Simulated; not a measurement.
# Au2Ag2Rh8, a composed functional: a self-consistent calculation at fixed positions

Program: an electronic-structure code (development build), plane waves with its own PAW datasets. The cell is a known structure type with other elements put in, at an estimated volume. It was generated, and needn't be a real material.

## Input

Lengths are in Å, energies in eV and positions fractional. Keys for the starting density, mixing and convergence are left out.

```yaml
crystal:
  lattice:
    - [-2.461852, 0.0, 6.650576]
    - [0.0, 3.582766, 0.0]
    - [-7.160732, 0.0, 0.0]
  atoms:
    - { symbol: Au, position: [0.0, 0.0, 0.0] }
    - { symbol: Au, position: [0.5, 0.0, 0.5] }
    - { symbol: Ag, position: [0.25, 0.5182, 0.25] }
    - { symbol: Ag, position: [0.75, 0.4818, 0.75] }
    - { symbol: Rh, position: [0.0003, 0.0278, 0.7011] }
    - { symbol: Rh, position: [0.4997, 0.0278, 0.7989] }
    - { symbol: Rh, position: [0.9997, 0.9722, 0.2989] }
    - { symbol: Rh, position: [0.5003, 0.9722, 0.2011] }
    - { symbol: Rh, position: [0.2366, 0.4045, 0.9545] }
    - { symbol: Rh, position: [0.2634, 0.4045, 0.5455] }
    - { symbol: Rh, position: [0.7634, 0.5955, 0.0455] }
    - { symbol: Rh, position: [0.7366, 0.5955, 0.4545] }
kpoints:
  mp_grid: { grid: [3, 5, 3], shift: [0.5, 0.0, 0.0] }
magnetization:
  spin_polarized: false
scf:
  occupations: { method: fermi_dirac }
  lower_state_search: "off"
hamiltonian:
  pseudopotentials: { kind: paw }
  xc: { exchange: { b88: 0.54, rpbe: 0.46 }, correlation: lyp }
basis:
  ecutwfc: 420
```

## Result

- Free energy: -92798.8198 eV per cell, -7733.2350 eV per atom (its zero depends on the PAW datasets)
- Energy extrapolated to zero smearing: -92798.5680 eV per cell
- Valence electrons: 212
- k-points at the start of the run: 15
- Spin: not polarised

Electrons near each atom are the smooth valence density's integral over a sphere (radii in Å: Au 1.40, Ag 1.40, Rh 1.40). The spheres may overlap, only waves up to 11 Å⁻¹ are summed, and the values aren't ionic charges.

| Atom | Electrons |
|---|---|
| Au 1 | 19.50 |
| Au 2 | 19.50 |
| Ag 3 | 19.23 |
| Ag 4 | 19.23 |
| Rh 5 | 17.04 |
| Rh 6 | 17.04 |
| Rh 7 | 17.04 |
| Rh 8 | 17.04 |
| Rh 9 | 17.15 |
| Rh 10 | 17.15 |
| Rh 11 | 17.15 |
| Rh 12 | 17.15 |

Long-wave Fourier components of the smooth valence density, as its integral over the cell times exp(-iG·r), in electrons:

| h k l | d, Å | Re | Im |
|---|---|---|---|
| 1 0 1 | 5.848 | 2.92 | 0.00 |
| 1 0 -1 | 4.071 | 32.2 | 0.00 |
| 0 1 0 | 3.583 | 6.48 | 0.00 |
| 0 0 2 | 3.358 | -0.59 | 0.00 |
| 2 0 0 | 3.325 | -0.99 | 0.00 |
| 0 1 1 | 3.161 | 17.5 | 0.00 |
| 0 1 -1 | 3.161 | -17.5 | 0.00 |
| 1 1 0 | 3.154 | -22.1 | 0.00 |
| 1 -1 0 | 3.154 | 22.1 | 0.00 |
| 1 1 1 | 3.055 | 23.2 | 0.00 |
| 1 -1 1 | 3.055 | 23.2 | 0.00 |
| 2 0 2 | 2.924 | -18.0 | 0.00 |
| 1 1 -1 | 2.690 | -7.16 | 0.00 |
| 1 -1 -1 | 2.690 | -7.16 | 0.00 |

This state isn't known to be the ground state.
